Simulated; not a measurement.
# SnCs2Cl6, r2SCANh: a self-consistent calculation at fixed positions

Program: an electronic-structure code (development build), plane waves with its own PAW datasets. The cell is a known structure type with other elements put in, then strained and with its atoms displaced. It was generated, and needn't be a real material.

## Input

Lengths are in Å, energies in eV and positions fractional. Keys for the starting density, mixing and convergence are left out.

```yaml
crystal:
  lattice:
    - [0.006396, 5.131108, 5.084959]
    - [5.103104, 0.012807, 5.078547]
    - [5.090376, 5.111968, 0.025536]
  atoms:
    - { symbol: Sn, position: [0.994018, 0.000554, 0.011163] }
    - { symbol: Cs, position: [0.236103, 0.241437, 0.26427] }
    - { symbol: Cs, position: [0.740474, 0.744009, 0.765599] }
    - { symbol: Cl, position: [0.764047, 0.247044, 0.23464] }
    - { symbol: Cl, position: [0.240684, 0.761019, 0.227432] }
    - { symbol: Cl, position: [0.24233, 0.753129, 0.743234] }
    - { symbol: Cl, position: [0.754179, 0.252123, 0.762438] }
    - { symbol: Cl, position: [0.233309, 0.254223, 0.740489] }
    - { symbol: Cl, position: [0.767203, 0.75176, 0.246077] }
kpoints:
  mp_grid: { grid: [2, 2, 2], shift: [0, 0, 0] }
magnetization:
  spin_polarized: false
scf:
  occupations: { method: fermi_dirac }
hamiltonian:
  pseudopotentials: { kind: paw }
  xc: r2scanh
basis:
  ecutwfc: 500
```

## Result

The hybrid ran on the mesh above. Its free energy and density were then corrected to a 3×3×3 mesh, by adding the change that an r2SCAN run showed between the two meshes.

- Free energy: -23927.2219 eV per cell, -2658.5802 eV per atom (its zero depends on the PAW datasets)
- Valence electrons: 74
- k-points at the start of the run: 8
- Spin: not polarised

Electrons near each atom are the smooth valence density's integral over a sphere (radii in Å: Sn 1.40, Cs 1.40, Cl 1.28). The spheres may overlap, only waves up to 11 Å⁻¹ are summed, and the values aren't ionic charges.

| Atom | Electrons |
|---|---|
| Sn 1 | 12.19 |
| Cs 2 | 6.69 |
| Cs 3 | 6.69 |
| Cl 4 | 6.26 |
| Cl 5 | 6.27 |
| Cl 6 | 6.20 |
| Cl 7 | 6.23 |
| Cl 8 | 6.23 |
| Cl 9 | 6.25 |

Long-wave Fourier components of the smooth valence density, as the integral over the cell of the density times exp(-iG·r), in electrons:

| h k l | d, Å | Re | Im |
|---|---|---|---|
| 1 1 1 | 5.897 | 13.8 | -0.33 |
| 1 0 0 | 5.888 | 14.3 | 0.39 |
| 0 1 0 | 5.878 | 12.2 | -0.06 |
| 0 0 1 | 5.858 | 13.0 | -0.63 |
| 1 0 1 | 5.115 | 10.4 | 0.35 |
| 0 1 1 | 5.093 | 10.3 | -0.87 |
| 1 1 0 | 5.069 | 10.4 | -1.29 |
| 2 1 1 | 3.612 | 8.80 | 0.70 |
| 1 -1 0 | 3.611 | 8.48 | 0.43 |
| 1 1 2 | 3.607 | 8.63 | -2.37 |
| 1 2 1 | 3.600 | 8.41 | -0.54 |
| 0 1 -1 | 3.589 | 8.43 | 2.31 |
| 1 0 -1 | 3.586 | 8.36 | 3.38 |
| 2 1 2 | 3.086 | 7.69 | -0.61 |

This state isn't known to be the ground state.
